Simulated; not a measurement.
# Cs3F6Tl, PBE: a self-consistent calculation at fixed positions

Program: an electronic-structure code (development build), plane waves with its own PAW datasets. The cell is a known structure type with other elements put in, then strained and with its atoms displaced. It was generated, and needn't be a real material.

## Input

Lengths are in Å, energies in eV and positions fractional. Keys for the starting density, mixing and convergence are left out.

```yaml
crystal:
  lattice:
    - [-0.077437, 6.315856, -0.11764]
    - [6.277909, -0.077437, 0.035996]
    - [3.074245, 3.204152, -4.690072]
  atoms:
    - { symbol: Cs, position: [0.520736, 0.496104, 0.997709] }
    - { symbol: F, position: [0.21098, 0.220811, 0.585168] }
    - { symbol: F, position: [0.774594, 0.779831, 0.417131] }
    - { symbol: Cs, position: [0.737845, 0.239195, 0.504965] }
    - { symbol: Cs, position: [0.260675, 0.76054, 0.468165] }
    - { symbol: F, position: [0.999114, 0.311617, 0.981729] }
    - { symbol: F, position: [0.262735, 0.994983, 0.017592] }
    - { symbol: F, position: [0.995762, 0.712383, 0.995688] }
    - { symbol: F, position: [0.730731, 0.035362, 0.958047] }
    - { symbol: Tl, position: [0.967195, 0.974376, 0.02884] }
kpoints:
  mp_grid: { grid: [4, 4, 4], shift: [0.5, 0.0, 0.0] }
magnetization:
  spin_polarized: false
scf:
  occupations: { method: fermi_dirac }
  lower_state_search: "off"
hamiltonian:
  pseudopotentials: { kind: paw }
  xc: pbe
basis:
  ecutwfc: 420
```

## Result

- Free energy: -33304.2577 eV per cell, -3330.4258 eV per atom (its zero depends on the PAW datasets)
- Energy extrapolated to zero smearing: -33304.2577 eV per cell
- Valence electrons: 82
- k-points at the start of the run: 32
- Spin: not polarised

Electrons near each atom are the smooth valence density's integral over a sphere (radii in Å: Cs 1.40, F 0.96, Tl 1.40). The spheres may overlap, only waves up to 11 Å⁻¹ are summed, and the values aren't ionic charges.

| Atom | Electrons |
|---|---|
| Cs 1 | 6.72 |
| F 2 | 6.75 |
| F 3 | 6.88 |
| Cs 4 | 6.76 |
| Cs 5 | 6.77 |
| F 6 | 6.79 |
| F 7 | 6.88 |
| F 8 | 6.93 |
| F 9 | 6.92 |
| Tl 10 | 13.63 |

Long-wave Fourier components of the smooth valence density, as its integral over the cell times exp(-iG·r), in electrons:

| h k l | d, Å | Re | Im |
|---|---|---|---|
| 1 0 1 | 5.312 | 17.3 | 1.90 |
| 0 1 0 | 5.227 | 16.2 | 0.40 |
| 0 1 1 | 5.176 | 18.7 | -0.65 |
| 1 0 0 | 5.134 | 17.5 | 3.03 |
| 0 0 1 | 4.647 | 18.3 | -0.55 |
| 1 -1 0 | 4.505 | 10.0 | -0.49 |
| 1 1 1 | 4.397 | 10.9 | 0.64 |
| 1 -1 1 | 3.291 | -0.56 | -2.79 |
| 1 1 2 | 3.223 | 1.94 | 0.16 |
| 1 -1 -1 | 3.181 | 3.89 | -0.08 |
| 1 1 0 | 3.165 | 2.79 | 1.98 |
| 2 0 1 | 3.156 | 29.2 | 2.38 |
| 0 2 1 | 3.138 | 30.1 | 1.12 |
| 1 0 2 | 2.822 | 2.30 | -0.04 |

This state isn't known to be the ground state.
